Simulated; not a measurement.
# Bi2Cd2I2Se4Co, PBE: a self-consistent calculation at fixed positions

Program: an electronic-structure code (development build), plane waves with its own PAW datasets. The cell is a crystal's, with a point defect. It was generated, and needn't be a real material.

## Input

Lengths are in Å, energies in eV and positions fractional. Keys for the starting density, mixing and convergence are left out.

```yaml
crystal:
  lattice:
    - [-0.05275, 4.382157, -0.020598]
    - [6.73571, -2.277017, -0.040302]
    - [0.229308, 0.048109, -10.437703]
  atoms:
    - { symbol: Bi, position: [0.284589, 0.577902, 0.314508] }
    - { symbol: Bi, position: [0.707245, 0.424035, 0.685529] }
    - { symbol: Cd, position: [0.995047, 0.001284, 0.500319] }
    - { symbol: Cd, position: [0.985963, 0.993425, 0.002101] }
    - { symbol: I, position: [0.337637, 0.716129, 0.929717] }
    - { symbol: I, position: [0.631663, 0.276263, 0.082828] }
    - { symbol: Se, position: [0.936767, 0.850402, 0.266792] }
    - { symbol: Se, position: [0.067, 0.130768, 0.752203] }
    - { symbol: Se, position: [0.358117, 0.735255, 0.548215] }
    - { symbol: Se, position: [0.624703, 0.281003, 0.431879] }
    - { symbol: Co, position: [0.490624, 0.995192, 0.727546] }
kpoints:
  mp_grid: { grid: [4, 3, 2], shift: [0.5, 0.0, 0.5] }
magnetization:
  spin_polarized: false
scf:
  occupations: { method: fermi_dirac, width: 0.0108 }
  lower_state_search: "off"
hamiltonian:
  pseudopotentials: { kind: paw }
  xc: pbe
total_charge: 1
basis:
  ecutwfc: 420
```

## Result

- Free energy: -83341.6049 eV per cell, -7576.5095 eV per atom (its zero depends on the PAW datasets)
- Energy extrapolated to zero smearing: -83341.5999 eV per cell
- Valence electrons: 184
- k-points at the start of the run: 12
- Spin: not polarised

Electrons near each atom are the smooth valence density's integral over a sphere (radii in Å: Bi 1.40, Cd 1.40, I 1.40, Se 1.40, Co 1.39). The spheres may overlap, only waves up to 11 Å⁻¹ are summed, and the values aren't ionic charges.

| Atom | Electrons |
|---|---|
| Bi 1 | 12.60 |
| Bi 2 | 12.56 |
| Cd 3 | 18.60 |
| Cd 4 | 18.55 |
| I 5 | 15.02 |
| I 6 | 15.02 |
| Se 7 | 14.91 |
| Se 8 | 15.08 |
| Se 9 | 14.96 |
| Se 10 | 14.84 |
| Co 11 | 16.43 |

Long-wave Fourier components of the smooth valence density, as its integral over the cell times exp(-iG·r), in electrons:

| h k l | d, Å | Re | Im |
|---|---|---|---|
| 0 0 1 | 10.435 | -14.9 | 13.2 |
| 0 1 0 | 6.705 | 38.3 | 2.33 |
| 0 1 1 | 5.719 | 13.0 | 15.9 |
| 0 1 -1 | 5.566 | -4.08 | -17.9 |
| 0 0 2 | 5.218 | 12.8 | -0.15 |
| 1 -1 0 | 4.196 | 2.11 | -3.93 |
| 0 1 2 | 4.178 | -3.24 | -1.06 |
| 1 0 0 | 4.134 | 3.67 | -1.63 |
| 0 1 -2 | 4.060 | 20.8 | 7.01 |
| 1 -1 1 | 3.893 | -5.51 | -11.1 |
| 1 -1 -1 | 3.893 | 11.9 | 13.9 |
| 1 0 1 | 3.868 | 14.1 | -11.7 |
| 1 0 -1 | 3.819 | -3.45 | 11.9 |
| 0 0 3 | 3.478 | 17.8 | -15.7 |

This state isn't known to be the ground state.
